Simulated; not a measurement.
# Cu2N2, PBE +U: a self-consistent calculation at fixed positions

Program: an electronic-structure code (development build), plane waves with its own PAW datasets. The cell is a known structure type with other elements put in, at an estimated volume. It was generated, and needn't be a real material.

## Input

Lengths are in Å, energies in eV and positions fractional. Keys for the starting density, mixing and convergence are left out.

```yaml
crystal:
  lattice:
    - [2.01168446, 2.01168446, 0.0]
    - [-2.01168446, 2.01168446, 0.0]
    - [0.0, 0.0, 4.02336892]
  atoms:
    - { symbol: Cu, position: [0.0, 0.0, 0.0], spin: 2.0 }
    - { symbol: Cu, position: [0.5, 0.5, 0.5], spin: 2.0 }
    - { symbol: "N", position: [0.0, 0.0, 0.5] }
    - { symbol: "N", position: [0.5, 0.5, 0.0] }
kpoints:
  mp_grid: { grid: [6, 6, 5], shift: [0.0, 0.0, 0.0] }
magnetization:
  spin_polarized: true
scf:
  occupations: { method: fermi_dirac }
hamiltonian:
  pseudopotentials: { kind: paw }
  xc: pbe
  hubbard:
    projectors: all-electron-ortho-atomic
    sites: [{ species: Cu, l: d, u_eff: 2.71 }]
basis:
  ecutwfc: 420
```

## Result

- Free energy: -14012.3364 eV per cell, -3503.0841 eV per atom (its zero depends on the PAW datasets)
- Energy extrapolated to zero smearing: -14012.2924 eV per cell
- Valence electrons: 48
- k-points at the start of the run: 30
- Spin: collinear, with every site's spin moment under 0.01 μB

Electrons near each atom are the smooth valence density's integral over a sphere (radii in Å: Cu 1.40, N 1.02). The spheres may overlap, only waves up to 11 Å⁻¹ are summed, and the values aren't ionic charges.

| Atom | Electrons |
|---|---|
| Cu 1 | 19.43 |
| Cu 2 | 19.43 |
| N 3 | 4.85 |
| N 4 | 4.85 |

Long-wave Fourier components of the smooth valence density, as its integral over the cell times exp(-iG·r), in electrons:

| h k l | d, Å | Re | Im |
|---|---|---|---|
| 0 1 1 | 2.323 | 20.1 | 0.00 |
| 0 1 -1 | 2.323 | 20.1 | 0.00 |
| 1 0 1 | 2.323 | 20.1 | 0.00 |
| 1 0 -1 | 2.323 | 20.1 | 0.00 |
| 0 0 2 | 2.012 | 26.9 | 0.00 |
| 1 1 0 | 2.012 | 26.9 | 0.00 |
| 1 -1 0 | 2.012 | 26.9 | 0.00 |
| 0 2 0 | 1.423 | 17.8 | 0.00 |
| 1 1 2 | 1.423 | 17.8 | 0.00 |
| 1 1 -2 | 1.423 | 17.8 | 0.00 |
| 1 -1 2 | 1.423 | 17.8 | 0.00 |
| 1 -1 -2 | 1.423 | 17.8 | 0.00 |
| 2 0 0 | 1.423 | 17.8 | 0.00 |
| 0 1 3 | 1.213 | 11.8 | 0.00 |

This state isn't known to be the ground state.
